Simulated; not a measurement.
# Sm2Ba4P2O12, a composed functional +U: a self-consistent calculation at fixed positions

Program: an electronic-structure code (development build), plane waves with its own PAW datasets. The cell is disordered. It was generated, and needn't be a real material.

## Input

Lengths are in Å, energies in eV and positions fractional. Keys for the starting density, mixing and convergence are left out.

```yaml
crystal:
  lattice:
    - [5.743026, 0.219252, 0.465582]
    - [0.875484, 7.080603, -0.155294]
    - [-0.471409, -0.50253, 7.456679]
  atoms:
    - { symbol: Sm, position: [0.62847, 0.244876, 0.116894], spin: 5.0 }
    - { symbol: Sm, position: [0.005443, 0.510022, 0.995829], spin: 5.0 }
    - { symbol: Ba, position: [0.671125, 0.315515, 0.670167], spin: 0.0 }
    - { symbol: Ba, position: [0.173544, 0.391809, 0.411912], spin: 0.0 }
    - { symbol: Ba, position: [0.168172, 0.979149, 0.12478], spin: 0.0 }
    - { symbol: Ba, position: [0.036892, 0.837384, 0.652712], spin: 0.0 }
    - { symbol: P, position: [0.730572, 0.857166, 0.063035], spin: 0.0 }
    - { symbol: P, position: [0.629748, 0.732158, 0.804691], spin: 0.0 }
    - { symbol: O, position: [0.688968, 0.642532, 0.5548], spin: 0.0 }
    - { symbol: O, position: [0.604157, 0.845214, 0.300667], spin: 0.0 }
    - { symbol: O, position: [0.322159, 0.698464, 0.887564], spin: 0.0 }
    - { symbol: O, position: [0.514596, 0.988916, 0.906025], spin: 0.0 }
    - { symbol: O, position: [0.577764, 0.648262, 0.12193], spin: 0.0 }
    - { symbol: O, position: [0.39871, 0.055171, 0.713626], spin: 0.0 }
    - { symbol: O, position: [0.338442, 0.693912, 0.296122], spin: 0.0 }
    - { symbol: O, position: [0.876727, 0.157024, 0.37277], spin: 0.0 }
    - { symbol: O, position: [0.00397, 0.153212, 0.856054], spin: 0.0 }
    - { symbol: O, position: [0.300698, 0.997535, 0.452866], spin: 0.0 }
    - { symbol: O, position: [0.259759, 0.274944, 0.784732], spin: 0.0 }
    - { symbol: O, position: [0.671711, 0.612455, 0.330506], spin: 0.0 }
kpoints:
  mp_grid: { grid: [3, 3, 3], shift: [0.0, 0.5, 0.5] }
magnetization:
  spin_polarized: true
scf:
  occupations: { method: fermi_dirac, width: 0.096 }
hamiltonian:
  pseudopotentials: { kind: paw }
  xc: { exchange: { rpbe: 0.49, pbe: 0.51 }, correlation: pbe }
  hubbard:
    projectors: all-electron-ortho-atomic
    sites: [{ species: Sm, l: f, u_eff: 2.45 }]
basis:
  ecutwfc: 420
```

## Result

- Free energy: -48628.5321 eV per cell, -2431.4266 eV per atom (its zero depends on the PAW datasets)
- Energy extrapolated to zero smearing: -48628.3798 eV per cell
- Valence electrons: 154
- k-points at the start of the run: 14
- Spin: collinear
- Total spin moment of the cell: about 10.5 μB

Electrons near each atom are the smooth valence density's integral over a sphere (radii in Å: Sm 1.40, Ba 1.40, P 1.39, O 0.95). The spheres may overlap, only waves up to 11 Å⁻¹ are summed, and the values aren't ionic charges. The spin moments are the program's own, from other spheres that don't overlap.

| Atom | Electrons | Spin moment, μB |
|---|---|---|
| Sm 1 | 13.89 | 5.61 |
| Sm 2 | 13.89 | 5.58 |
| Ba 3 | 7.53 | 0.01 |
| Ba 4 | 7.46 | 0.03 |
| Ba 5 | 7.59 | 0.01 |
| Ba 6 | 7.49 | 0.01 |
| P 7 | 5.47 | -0.02 |
| P 8 | 5.23 | 0.04 |
| O 9 | 5.60 | 0.02 |
| O 10 | 5.47 | -0.17 |
| O 11 | 5.62 | -0.02 |
| O 12 | 5.70 | 0.05 |
| O 13 | 5.59 | -0.15 |
| O 14 | 5.43 | 0.01 |
| O 15 | 5.45 | -0.57 |
| O 16 | 5.57 | -0.07 |
| O 17 | 5.56 | -0.23 |
| O 18 | 5.41 | -0.46 |
| O 19 | 5.50 | -0.12 |
| O 20 | 5.49 | -0.05 |

Long-wave Fourier components of the smooth valence density, as its integral over the cell times exp(-iG·r), in electrons:

| h k l | d, Å | Re | Im |
|---|---|---|---|
| 0 0 1 | 7.450 | 15.8 | -4.22 |
| 0 1 0 | 7.011 | 2.08 | 1.42 |
| 1 0 0 | 5.691 | -10.0 | 3.87 |
| 0 1 -1 | 5.380 | -9.16 | -7.26 |
| 0 1 1 | 4.870 | 2.78 | 2.23 |
| 1 1 0 | 4.812 | -5.65 | -18.1 |
| 1 0 1 | 4.591 | 11.2 | 9.35 |
| 1 0 -1 | 4.457 | -8.53 | -4.77 |
| 1 1 -1 | 4.123 | 0.95 | 16.2 |
| 1 -1 0 | 4.108 | -8.52 | -0.15 |
| 1 1 1 | 3.967 | -7.65 | -1.82 |
| 1 -1 1 | 3.727 | -6.79 | 3.99 |
| 0 0 2 | 3.725 | -0.38 | 4.75 |
| 0 2 0 | 3.506 | -8.35 | -13.1 |

This state isn't known to be the ground state. An open f shell has many self-consistent states, and a run often ends in a higher one.
